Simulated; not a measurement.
# Ag2S6Ta2, PBE: a self-consistent calculation at fixed positions

Program: an electronic-structure code (development build), plane waves with its own PAW datasets. The cell is strained, with displaced atoms. It was generated, and needn't be a real material.

## Input

Lengths are in Å, energies in eV and positions fractional. Keys for the starting density, mixing and convergence are left out.

```yaml
crystal:
  lattice:
    - [3.403404, 0.00036, -0.001805]
    - [1.700952, -7.122341, 0.000917]
    - [0.004143, 0.002005, -7.816109]
  atoms:
    - { symbol: Ag, position: [0.946639, 0.019782, 0.727276] }
    - { symbol: Ag, position: [0.051639, 0.965078, 0.223409] }
    - { symbol: S, position: [0.936101, 0.217413, 0.025917] }
    - { symbol: S, position: [0.147002, 0.77935, 0.514981] }
    - { symbol: S, position: [0.614437, 0.654974, 0.812374] }
    - { symbol: S, position: [0.349022, 0.343137, 0.342852] }
    - { symbol: Ta, position: [0.243274, 0.515586, 0.971689] }
    - { symbol: Ta, position: [0.733102, 0.550208, 0.546169] }
    - { symbol: S, position: [0.691277, 0.70064, 0.20781] }
    - { symbol: S, position: [0.411067, 0.332234, 0.669845] }
kpoints:
  mp_grid: { grid: [5, 3, 3], shift: [0.0, 0.5, 0.0] }
magnetization:
  spin_polarized: false
scf:
  occupations: { method: fermi_dirac }
  lower_state_search: "off"
hamiltonian:
  pseudopotentials: { kind: paw }
  xc: pbe
basis:
  ecutwfc: 420
```

## Result

- Free energy: -40460.4707 eV per cell, -4046.0471 eV per atom (its zero depends on the PAW datasets)
- Energy extrapolated to zero smearing: -40460.4308 eV per cell
- Valence electrons: 100
- k-points at the start of the run: 23
- Spin: not polarised

Electrons near each atom are the smooth valence density's integral over a sphere (radii in Å: Ag 1.40, S 1.32, Ta 1.40). The spheres may overlap, only waves up to 11 Å⁻¹ are summed, and the values aren't ionic charges.

| Atom | Electrons |
|---|---|
| Ag 1 | 17.99 |
| Ag 2 | 18.09 |
| S 3 | 5.29 |
| S 4 | 5.65 |
| S 5 | 5.92 |
| S 6 | 5.14 |
| Ta 7 | 11.15 |
| Ta 8 | 11.55 |
| S 9 | 5.29 |
| S 10 | 5.51 |

Long-wave Fourier components of the smooth valence density, as its integral over the cell times exp(-iG·r), in electrons:

| h k l | d, Å | Re | Im |
|---|---|---|---|
| 0 0 1 | 7.816 | -1.39 | 4.97 |
| 0 1 0 | 7.122 | 4.66 | 6.57 |
| 0 1 -1 | 5.266 | -3.39 | 1.64 |
| 0 1 1 | 5.263 | 5.26 | -8.61 |
| 0 0 2 | 3.908 | -15.3 | -11.5 |
| 0 2 0 | 3.561 | 27.1 | -2.86 |
| 0 1 -2 | 3.427 | -34.8 | 7.93 |
| 0 1 2 | 3.425 | -32.8 | -8.76 |
| 1 0 0 | 3.310 | 21.9 | -0.33 |
| 1 1 0 | 3.310 | 26.0 | 1.27 |
| 0 2 -1 | 3.241 | -9.05 | -7.24 |
| 0 2 1 | 3.240 | 12.8 | 2.59 |
| 1 0 1 | 3.050 | -5.34 | -9.73 |
| 1 1 1 | 3.049 | -2.17 | 6.54 |

This state isn't known to be the ground state.
